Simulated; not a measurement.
# S4Na6Au2, r2SCAN: a self-consistent calculation at fixed positions

Program: an electronic-structure code (development build), plane waves with its own PAW datasets. The cell is a crystal's, with a point defect. It was generated, and needn't be a real material.

## Input

Lengths are in Å, energies in eV and positions fractional. Keys for the starting density, mixing and convergence are left out.

```yaml
crystal:
  lattice:
    - [3.805522, 2.188326, 5.701002]
    - [-3.92488, 2.261687, 5.753815]
    - [0.003853, -4.55084, 5.767334]
  atoms:
    - { symbol: S, position: [0.15146, 0.125552, 0.125524] }
    - { symbol: S, position: [0.352443, 0.373983, 0.355383] }
    - { symbol: S, position: [0.902016, 0.830737, 0.85165] }
    - { symbol: S, position: [0.654343, 0.646072, 0.595024] }
    - { symbol: Na, position: [0.956784, 0.513919, 0.268894] }
    - { symbol: Na, position: [0.293082, 0.976752, 0.528262] }
    - { symbol: Au, position: [0.528428, 0.268655, 0.959035] }
    - { symbol: Na, position: [0.016749, 0.452721, 0.734625] }
    - { symbol: Na, position: [0.7442, 0.059426, 0.44528] }
    - { symbol: Na, position: [0.443643, 0.677617, 0.074961] }
    - { symbol: Na, position: [0.007945, 0.025164, 0.008664] }
    - { symbol: Au, position: [0.508762, 0.513369, 0.493485] }
kpoints:
  mp_grid: { grid: [3, 3, 3], shift: [0.5, 0.0, 0.5] }
magnetization:
  spin_polarized: false
scf:
  occupations: { method: cold, width: 0.024 }
  lower_state_search: "off"
hamiltonian:
  pseudopotentials: { kind: paw }
  xc: r2scan
basis:
  ecutwfc: 500
```

## Result

- Free energy: -38889.5044 eV per cell, -3240.7920 eV per atom (its zero depends on the PAW datasets)
- Energy extrapolated to zero smearing: -38889.5044 eV per cell
- Valence electrons: 116
- k-points at the start of the run: 14
- Spin: not polarised

Electrons near each atom are the smooth valence density's integral over a sphere (radii in Å: S 1.32, Na 1.40, Au 1.40). The spheres may overlap, only waves up to 11 Å⁻¹ are summed, and the values aren't ionic charges.

| Atom | Electrons |
|---|---|
| S 1 | 5.32 |
| S 2 | 5.33 |
| S 3 | 5.16 |
| S 4 | 5.48 |
| Na 5 | 8.29 |
| Na 6 | 8.25 |
| Au 7 | 17.58 |
| Na 8 | 8.23 |
| Na 9 | 8.20 |
| Na 10 | 8.33 |
| Na 11 | 8.75 |
| Au 12 | 18.01 |

Long-wave Fourier components of the smooth valence density, as the integral over the cell of the density times exp(-iG·r), in electrons:

| h k l | d, Å | Re | Im |
|---|---|---|---|
| 0 0 1 | 6.330 | -3.10 | -2.50 |
| 0 1 0 | 6.313 | -15.1 | -11.5 |
| 1 0 0 | 6.174 | -18.1 | 1.22 |
| 1 1 1 | 5.740 | -1.67 | 8.74 |
| 0 1 1 | 5.313 | 12.6 | -9.97 |
| 1 0 1 | 5.306 | 5.64 | -1.53 |
| 1 1 0 | 5.293 | 16.6 | 3.09 |
| 0 1 -1 | 3.932 | 11.9 | -10.2 |
| 1 0 -1 | 3.868 | 12.5 | -3.87 |
| 1 -1 0 | 3.864 | 16.5 | -7.31 |
| 1 1 2 | 3.653 | 10.7 | 3.53 |
| 1 2 1 | 3.643 | 19.1 | -4.50 |
| 2 1 1 | 3.587 | 11.1 | -15.2 |
| 1 -1 1 | 3.317 | 5.99 | -8.24 |

This state isn't known to be the ground state.
